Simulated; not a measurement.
# Mn4V2Ga2, a composed functional: a self-consistent calculation at fixed positions

Program: an electronic-structure code (development build), plane waves with its own PAW datasets. The cell is a slab in vacuum. It was generated, and needn't be a real material.

## Input

Lengths are in Å, energies in eV and positions fractional. Keys for the starting density, mixing and convergence are left out.

```yaml
crystal:
  lattice:
    - [4.320603, 0.0, 0.0]
    - [-2.194367, 3.735189, 0.0]
    - [0.0, 0.0, 16.359857]
  atoms:
    - { symbol: Mn, position: [0.550526, 0.475399, 0.191345] }
    - { symbol: Mn, position: [0.849695, 0.143496, 0.397756] }
    - { symbol: Mn, position: [0.885113, 0.126293, 0.078638] }
    - { symbol: Mn, position: [0.195655, 0.793256, 0.288146] }
    - { symbol: V, position: [0.518445, 0.419054, 0.024159] }
    - { symbol: V, position: [0.850894, 0.145353, 0.238098] }
    - { symbol: Ga, position: [0.209682, 0.782466, 0.134304] }
    - { symbol: Ga, position: [0.515105, 0.466106, 0.345682] }
kpoints:
  mp_grid: { grid: [5, 5, 1], shift: [0.5, 0.0, 0.0] }
magnetization:
  spin_polarized: false
scf:
  occupations: { method: fermi_dirac, width: 0.0972 }
  lower_state_search: "off"
hamiltonian:
  pseudopotentials: { kind: paw }
  xc: { exchange: r2scan, correlation: pbesol }
basis:
  ecutwfc: 500
```

## Result

- Free energy: -29053.7328 eV per cell, -3631.7166 eV per atom (its zero depends on the PAW datasets)
- Energy extrapolated to zero smearing: -29053.5474 eV per cell
- Valence electrons: 112
- k-points at the start of the run: 13
- Spin: not polarised

Electrons near each atom are the smooth valence density's integral over a sphere (radii in Å: Mn 1.40, V 1.40, Ga 1.40). The spheres may overlap, only waves up to 11 Å⁻¹ are summed, and the values aren't ionic charges.

| Atom | Electrons |
|---|---|
| Mn 1 | 14.61 |
| Mn 2 | 14.11 |
| Mn 3 | 14.46 |
| Mn 4 | 14.52 |
| V 5 | 11.75 |
| V 6 | 12.21 |
| Ga 7 | 12.22 |
| Ga 8 | 12.22 |

Long-wave Fourier components of the smooth valence density, as the integral over the cell of the density times exp(-iG·r), in electrons:

| h k l | d, Å | Re | Im |
|---|---|---|---|
| 0 0 1 | 16.360 | 17.9 | -78.9 |
| 0 0 2 | 8.180 | -17.7 | -7.44 |
| 0 0 3 | 5.453 | 12.1 | -13.0 |
| 0 0 4 | 4.090 | -7.22 | -10.1 |
| 1 -1 0 | 3.755 | 3.90 | 6.97 |
| 0 1 0 | 3.735 | -3.25 | -12.3 |
| 1 0 0 | 3.725 | -2.83 | 9.67 |
| 1 -1 1 | 3.660 | 7.93 | -3.40 |
| 1 -1 -1 | 3.660 | 1.77 | -6.16 |
| 0 1 1 | 3.642 | -6.70 | 1.00 |
| 0 1 -1 | 3.642 | -1.22 | -2.38 |
| 1 0 1 | 3.632 | -0.58 | -1.48 |
| 1 0 -1 | 3.632 | -7.13 | -2.76 |
| 1 -1 2 | 3.413 | 4.02 | 7.58 |

This state isn't known to be the ground state. Spin polarisation was switched off, and a magnetic state may lie much lower.
